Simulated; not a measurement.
# NbKO3, a composed functional: a self-consistent calculation at fixed positions

Program: an electronic-structure code (development build), plane waves with its own PAW datasets. The cell matches entry 2310011 of the Crystallography Open Database, at 0.971 times its volume per atom.

## Input

Lengths are in Å, energies in eV and positions fractional. Keys for the starting density, mixing and convergence are left out.

```yaml
crystal:
  lattice:
    - [-2.82062818, 0.0, 2.83201566]
    - [0.0, -3.93214482, 0.0]
    - [2.82062818, 0.0, 2.83201566]
  atoms:
    - { symbol: Nb, position: [0.0, 0.0, 0.0], spin: 1.0 }
    - { symbol: K, position: [0.517, 0.5, 0.517] }
    - { symbol: O, position: [0.021, 0.5, 0.021] }
    - { symbol: O, position: [0.031, 0.0, 0.539] }
    - { symbol: O, position: [0.539, 0.0, 0.031] }
kpoints:
  mp_grid: { grid: [3, 3, 3], shift: [0, 0, 0] }
magnetization:
  spin_polarized: true
scf:
  occupations: { method: fermi_dirac, width: 0.0112 }
hamiltonian:
  pseudopotentials: { kind: paw }
  xc: { preset: r2scan0, exx: 0.136 }
basis:
  ecutwfc: 500
```

## Result

The hybrid ran on the mesh above. Its free energy and density were then corrected to a 5×5×5 mesh, by adding the change that an r2SCAN run showed between the two meshes.

- Free energy: -7816.5709 eV per cell, -1563.3142 eV per atom (its zero depends on the PAW datasets)
- Valence electrons: 40
- k-points at the start of the run: 8
- Spin: collinear, with every site's spin moment under 0.01 μB

Electrons near each atom are the smooth valence density's integral over a sphere (radii in Å: Nb 1.40, K 1.40, O 0.95). The spheres may overlap, only waves up to 11 Å⁻¹ are summed, and the values aren't ionic charges.

| Atom | Electrons |
|---|---|
| Nb 1 | 12.18 |
| K 2 | 7.93 |
| O 3 | 5.84 |
| O 4 | 5.84 |
| O 5 | 5.84 |

Long-wave Fourier components of the smooth valence density, as its integral over the cell times exp(-iG·r), in electrons:

| h k l | d, Å | Re | Im |
|---|---|---|---|
| 0 0 1 | 3.997 | 7.41 | 0.28 |
| 1 0 0 | 3.997 | 7.41 | 0.28 |
| 0 1 0 | 3.932 | 7.25 | 0.00 |
| 1 0 1 | 2.832 | 7.15 | 1.66 |
| 1 0 -1 | 2.821 | 6.52 | 0.00 |
| 0 1 1 | 2.803 | 6.51 | 0.33 |
| 0 1 -1 | 2.803 | 6.51 | -0.33 |
| 1 1 0 | 2.803 | 6.51 | 0.33 |
| 1 -1 0 | 2.803 | 6.51 | 0.33 |
| 1 1 1 | 2.298 | -9.00 | 4.89 |
| 1 -1 1 | 2.298 | -9.00 | 4.89 |
| 1 1 -1 | 2.292 | -9.88 | 0.00 |
| 1 -1 -1 | 2.292 | -9.88 | 0.00 |
| 0 0 2 | 1.998 | 15.1 | -4.08 |

This state isn't known to be the ground state.
